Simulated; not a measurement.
# RhHo2Ge8, PBE: a self-consistent calculation at fixed positions

Program: an electronic-structure code (development build), plane waves with its own PAW datasets. The cell is a known structure type with other elements put in, then strained and with its atoms displaced. It was generated, and needn't be a real material.

## Input

Lengths are in Å, energies in eV and positions fractional. Keys for the starting density, mixing and convergence are left out.

```yaml
crystal:
  lattice:
    - [4.159565, -0.169335, 0.134047]
    - [-0.169335, 4.263889, 0.048004]
    - [0.351763, 0.125971, 11.7539]
  atoms:
    - { symbol: Rh, position: [0.004368, 0.006057, 0.998458] }
    - { symbol: Ho, position: [0.968927, 0.006283, 0.311506] }
    - { symbol: Ho, position: [0.016217, 0.991904, 0.710305] }
    - { symbol: Ge, position: [0.504556, 0.011368, 0.496846] }
    - { symbol: Ge, position: [0.000343, 0.520043, 0.500948] }
    - { symbol: Ge, position: [0.475906, 0.971536, 0.132556] }
    - { symbol: Ge, position: [2.0e-06, 0.491407, 0.11802] }
    - { symbol: Ge, position: [0.45977, 0.971865, 0.885343] }
    - { symbol: Ge, position: [0.990664, 0.505328, 0.872429] }
    - { symbol: Ge, position: [0.473029, 0.502338, 0.301385] }
    - { symbol: Ge, position: [0.50221, 0.508775, 0.683869] }
kpoints:
  mp_grid: { grid: [4, 4, 2], shift: [0.5, 0.0, 0.0] }
magnetization:
  spin_polarized: false
scf:
  occupations: { method: fermi_dirac }
  lower_state_search: "off"
hamiltonian:
  pseudopotentials: { kind: paw }
  xc: pbe
basis:
  ecutwfc: 420
```

## Result

- Free energy: -63400.2037 eV per cell, -5763.6549 eV per atom (its zero depends on the PAW datasets)
- Energy extrapolated to zero smearing: -63399.5969 eV per cell
- Valence electrons: 171
- k-points at the start of the run: 16
- Spin: not polarised

Electrons near each atom are the smooth valence density's integral over a sphere (radii in Å: Rh 1.40, Ho 1.40, Ge 1.40). The spheres may overlap, only waves up to 11 Å⁻¹ are summed, and the values aren't ionic charges.

| Atom | Electrons |
|---|---|
| Rh 1 | 16.65 |
| Ho 2 | 19.13 |
| Ho 3 | 19.09 |
| Ge 4 | 12.79 |
| Ge 5 | 12.76 |
| Ge 6 | 12.94 |
| Ge 7 | 12.93 |
| Ge 8 | 13.12 |
| Ge 9 | 12.98 |
| Ge 10 | 12.87 |
| Ge 11 | 12.83 |

Long-wave Fourier components of the smooth valence density, as its integral over the cell times exp(-iG·r), in electrons:

| h k l | d, Å | Re | Im |
|---|---|---|---|
| 0 0 1 | 11.734 | 5.64 | -0.12 |
| 0 0 2 | 5.867 | -6.64 | 2.98 |
| 0 1 0 | 4.253 | 23.3 | 4.85 |
| 1 0 0 | 4.144 | 23.5 | -4.16 |
| 0 1 1 | 4.032 | 8.32 | 0.80 |
| 1 0 1 | 3.987 | 14.2 | -0.64 |
| 0 1 -1 | 3.965 | 12.9 | 1.65 |
| 0 0 3 | 3.911 | 5.93 | -1.49 |
| 1 0 -1 | 3.831 | 8.64 | -6.56 |
| 1 0 2 | 3.490 | 2.81 | 4.95 |
| 0 1 2 | 3.486 | 3.74 | 4.76 |
| 0 1 -2 | 3.402 | 3.16 | -6.01 |
| 1 0 -2 | 3.288 | 5.12 | -4.16 |
| 1 -1 0 | 3.096 | -1.04 | 0.90 |

This state isn't known to be the ground state.
